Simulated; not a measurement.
# Hg2Nd, PBE: a self-consistent calculation at fixed positions

Program: an electronic-structure code (development build), plane waves with its own PAW datasets. The cell matches entry 1523874 of the Crystallography Open Database, at 1.009 times its volume per atom.

## Input

Lengths are in Å, energies in eV and positions fractional. Keys for the starting density, mixing and convergence are left out.

```yaml
crystal:
  lattice:
    - [4.918152, 0.0, 0.0]
    - [-2.459076, 4.259246, 0.0]
    - [0.0, 0.0, 3.530158]
  atoms:
    - { symbol: Hg, position: [0.3333, 0.6667, 0.46] }
    - { symbol: Hg, position: [0.6667, 0.3333, 0.54] }
    - { symbol: Nd, position: [0.0, 0.0, 0.0] }
kpoints:
  mp_grid: { grid: [4, 4, 5], shift: [0.0, 0.0, 0.5] }
magnetization:
  spin_polarized: false
scf:
  occupations: { method: fermi_dirac }
  lower_state_search: "off"
hamiltonian:
  pseudopotentials: { kind: paw }
  xc: pbe
basis:
  ecutwfc: 420
```

## Result

- Free energy: -34957.5503 eV per cell, -11652.5168 eV per atom (its zero depends on the PAW datasets)
- Energy extrapolated to zero smearing: -34957.2332 eV per cell
- Valence electrons: 54
- k-points at the start of the run: 27
- Spin: not polarised

Electrons near each atom are the smooth valence density's integral over a sphere (radii in Å: Hg 1.40, Nd 1.40). The spheres may overlap, only waves up to 11 Å⁻¹ are summed, and the values aren't ionic charges.

| Atom | Electrons |
|---|---|
| Hg 1 | 18.69 |
| Hg 2 | 18.69 |
| Nd 3 | 11.52 |

Long-wave Fourier components of the smooth valence density, as the integral over the cell of the density times exp(-iG·r), in electrons:

| h k l | d, Å | Re | Im |
|---|---|---|---|
| 0 1 0 | 4.259 | -6.42 | 0.00 |
| 1 0 0 | 4.259 | -6.42 | 0.00 |
| 1 -1 0 | 4.259 | -6.44 | 0.00 |
| 0 0 1 | 3.530 | -19.5 | 0.00 |
| 0 1 1 | 2.718 | 21.7 | 0.00 |
| 0 1 -1 | 2.718 | 11.8 | 0.00 |
| 1 0 1 | 2.718 | 11.8 | 0.00 |
| 1 0 -1 | 2.718 | 21.7 | 0.00 |
| 1 -1 1 | 2.718 | 21.7 | 0.00 |
| 1 -1 -1 | 2.718 | 11.8 | 0.00 |
| 1 1 0 | 2.459 | 25.3 | 0.00 |
| 2 -1 0 | 2.459 | 25.3 | 0.00 |
| 1 -2 0 | 2.459 | 25.3 | 0.00 |
| 0 2 0 | 2.130 | -4.76 | 0.00 |

This state isn't known to be the ground state. Spin polarisation was switched off, and a magnetic state may lie much lower.
